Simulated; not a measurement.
# Tl4Pd2Sr2, PBE: a self-consistent calculation at fixed positions

Program: an electronic-structure code (development build), plane waves with its own PAW datasets. The cell is strained, with displaced atoms. It was generated, and needn't be a real material.

## Input

Lengths are in Å, energies in eV and positions fractional. Keys for the starting density, mixing and convergence are left out.

```yaml
crystal:
  lattice:
    - [4.46666, -0.002834, 0.000847]
    - [2.236799, -5.466378, -0.009507]
    - [-0.001534, -0.0147, -8.116474]
  atoms:
    - { symbol: Tl, position: [0.143024, 0.712623, 0.452912] }
    - { symbol: Tl, position: [0.838592, 0.291083, 0.95541] }
    - { symbol: Tl, position: [0.851848, 0.278204, 0.548744] }
    - { symbol: Tl, position: [0.165337, 0.698964, 0.052145] }
    - { symbol: Pd, position: [0.274219, 0.436254, 0.743067] }
    - { symbol: Pd, position: [0.691069, 0.574227, 0.244548] }
    - { symbol: Sr, position: [0.425715, 0.125129, 0.248659] }
    - { symbol: Sr, position: [0.575908, 0.88095, 0.746872] }
kpoints:
  mp_grid: { grid: [4, 4, 3], shift: [0.5, 0.5, 0.5] }
magnetization:
  spin_polarized: false
scf:
  occupations: { method: fermi_dirac }
  lower_state_search: "off"
hamiltonian:
  pseudopotentials: { kind: paw }
  xc: pbe
basis:
  ecutwfc: 420
```

## Result

- Free energy: -66813.9076 eV per cell, -8351.7384 eV per atom (its zero depends on the PAW datasets)
- Energy extrapolated to zero smearing: -66813.8441 eV per cell
- Valence electrons: 108
- k-points at the start of the run: 24
- Spin: not polarised

Electrons near each atom are the smooth valence density's integral over a sphere (radii in Å: Tl 1.40, Pd 1.40, Sr 1.40). The spheres may overlap, only waves up to 11 Å⁻¹ are summed, and the values aren't ionic charges.

| Atom | Electrons |
|---|---|
| Tl 1 | 11.38 |
| Tl 2 | 11.38 |
| Tl 3 | 11.37 |
| Tl 4 | 11.39 |
| Pd 5 | 17.30 |
| Pd 6 | 17.33 |
| Sr 7 | 8.07 |
| Sr 8 | 8.06 |

Long-wave Fourier components of the smooth valence density, as its integral over the cell times exp(-iG·r), in electrons:

| h k l | d, Å | Re | Im |
|---|---|---|---|
| 0 0 1 | 8.116 | -0.29 | -0.42 |
| 0 1 0 | 5.465 | -28.0 | 0.42 |
| 0 1 1 | 4.541 | 12.8 | 0.34 |
| 0 1 -1 | 4.526 | -15.6 | -0.08 |
| 1 1 0 | 4.137 | 7.24 | 0.69 |
| 1 0 0 | 4.133 | 2.10 | -0.67 |
| 0 0 2 | 4.058 | -11.0 | -3.40 |
| 1 1 1 | 3.687 | -15.1 | -3.41 |
| 1 0 -1 | 3.686 | -13.9 | -1.91 |
| 1 1 -1 | 3.684 | 16.1 | 0.70 |
| 1 0 1 | 3.680 | 10.9 | 3.50 |
| 0 1 2 | 3.264 | 9.12 | 0.68 |
| 0 1 -2 | 3.252 | 9.29 | -2.86 |
| 1 1 2 | 2.898 | 26.9 | 0.36 |

This state isn't known to be the ground state.
